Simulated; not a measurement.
# Sn9Rb3Ca2La2Ge2H2, PBE: a self-consistent calculation at fixed positions

Program: an electronic-structure code (development build), plane waves with its own PAW datasets. The cell is a stack of two films. It was generated, and needn't be a real material.

## Input

Lengths are in Å, energies in eV and positions fractional. Keys for the starting density, mixing and convergence are left out.

```yaml
crystal:
  lattice:
    - [4.662187, -0.055524, -0.055399]
    - [-0.055524, 4.721365, 0.012526]
    - [-0.292855, 0.066216, 24.875038]
  atoms:
    - { symbol: Sn, position: [0.695778, 0.854457, 0.054387] }
    - { symbol: Sn, position: [0.702899, 0.831863, 0.267375] }
    - { symbol: Sn, position: [0.707658, 0.845471, 0.483848] }
    - { symbol: Sn, position: [0.209428, 0.329731, 0.053245] }
    - { symbol: Sn, position: [0.196147, 0.318084, 0.267739] }
    - { symbol: Sn, position: [0.224061, 0.321506, 0.482325] }
    - { symbol: Sn, position: [0.204337, 0.824048, 0.159721] }
    - { symbol: Sn, position: [0.200388, 0.836221, 0.377172] }
    - { symbol: Sn, position: [0.216699, 0.848, 0.588986] }
    - { symbol: Rb, position: [0.686317, 0.330999, 0.159988] }
    - { symbol: Rb, position: [0.703301, 0.342953, 0.381749] }
    - { symbol: Rb, position: [0.689589, 0.33062, 0.59102] }
    - { symbol: Ca, position: [0.072711, 0.094722, 0.950613] }
    - { symbol: Ca, position: [0.57636, 0.583697, 0.85028] }
    - { symbol: La, position: [0.591746, 0.0856, 0.738566] }
    - { symbol: La, position: [0.074128, 0.582078, 0.736468] }
    - { symbol: Ge, position: [0.070195, 0.092258, 0.789587] }
    - { symbol: Ge, position: [0.561903, 0.576358, 0.688482] }
    - { symbol: H, position: [0.567683, 0.090794, 0.901115] }
    - { symbol: H, position: [0.071028, 0.586958, 0.895432] }
kpoints:
  mp_grid: { grid: [4, 4, 1], shift: [0.5, 0.0, 0.0] }
magnetization:
  spin_polarized: false
scf:
  occupations: { method: fermi_dirac }
  lower_state_search: "off"
hamiltonian:
  pseudopotentials: { kind: paw }
  xc: pbe
total_charge: -1
basis:
  ecutwfc: 420
```

## Result

- Free energy: -88762.6903 eV per cell, -4438.1345 eV per atom (its zero depends on the PAW datasets)
- Energy extrapolated to zero smearing: -88762.4976 eV per cell
- Valence electrons: 226
- k-points at the start of the run: 8
- Spin: not polarised

Electrons near each atom are the smooth valence density's integral over a sphere (radii in Å: Sn 1.40, Rb 1.40, Ca 1.40, La 1.40, Ge 1.40, H 0.66). The spheres may overlap, only waves up to 11 Å⁻¹ are summed, and the values aren't ionic charges.

| Atom | Electrons |
|---|---|
| Sn 1 | 12.14 |
| Sn 2 | 12.12 |
| Sn 3 | 12.14 |
| Sn 4 | 12.21 |
| Sn 5 | 12.13 |
| Sn 6 | 12.15 |
| Sn 7 | 12.12 |
| Sn 8 | 12.13 |
| Sn 9 | 12.15 |
| Rb 10 | 7.60 |
| Rb 11 | 7.59 |
| Rb 12 | 7.62 |
| Ca 13 | 8.37 |
| Ca 14 | 8.34 |
| La 15 | 8.74 |
| La 16 | 8.73 |
| Ge 17 | 13.38 |
| Ge 18 | 13.46 |
| H 19 | 0.60 |
| H 20 | 0.60 |

Long-wave Fourier components of the smooth valence density, as its integral over the cell times exp(-iG·r), in electrons:

| h k l | d, Å | Re | Im |
|---|---|---|---|
| 0 0 1 | 24.870 | -14.6 | -2.28 |
| 0 0 2 | 12.435 | -14.4 | -12.9 |
| 0 0 3 | 8.290 | -3.30 | -25.0 |
| 0 0 4 | 6.217 | 23.0 | -10.9 |
| 0 0 5 | 4.974 | -4.73 | -5.98 |
| 0 1 0 | 4.720 | 9.88 | 7.85 |
| 1 0 0 | 4.660 | 0.75 | -13.9 |
| 0 1 1 | 4.642 | 8.71 | -15.3 |
| 0 1 -1 | 4.633 | 1.57 | -2.62 |
| 1 0 -1 | 4.600 | 14.8 | 4.80 |
| 1 0 1 | 4.561 | 2.40 | -3.81 |
| 0 1 2 | 4.420 | 16.4 | 2.66 |
| 0 1 -2 | 4.406 | -0.66 | -10.7 |
| 1 0 -2 | 4.398 | 2.58 | -15.2 |

This state isn't known to be the ground state.
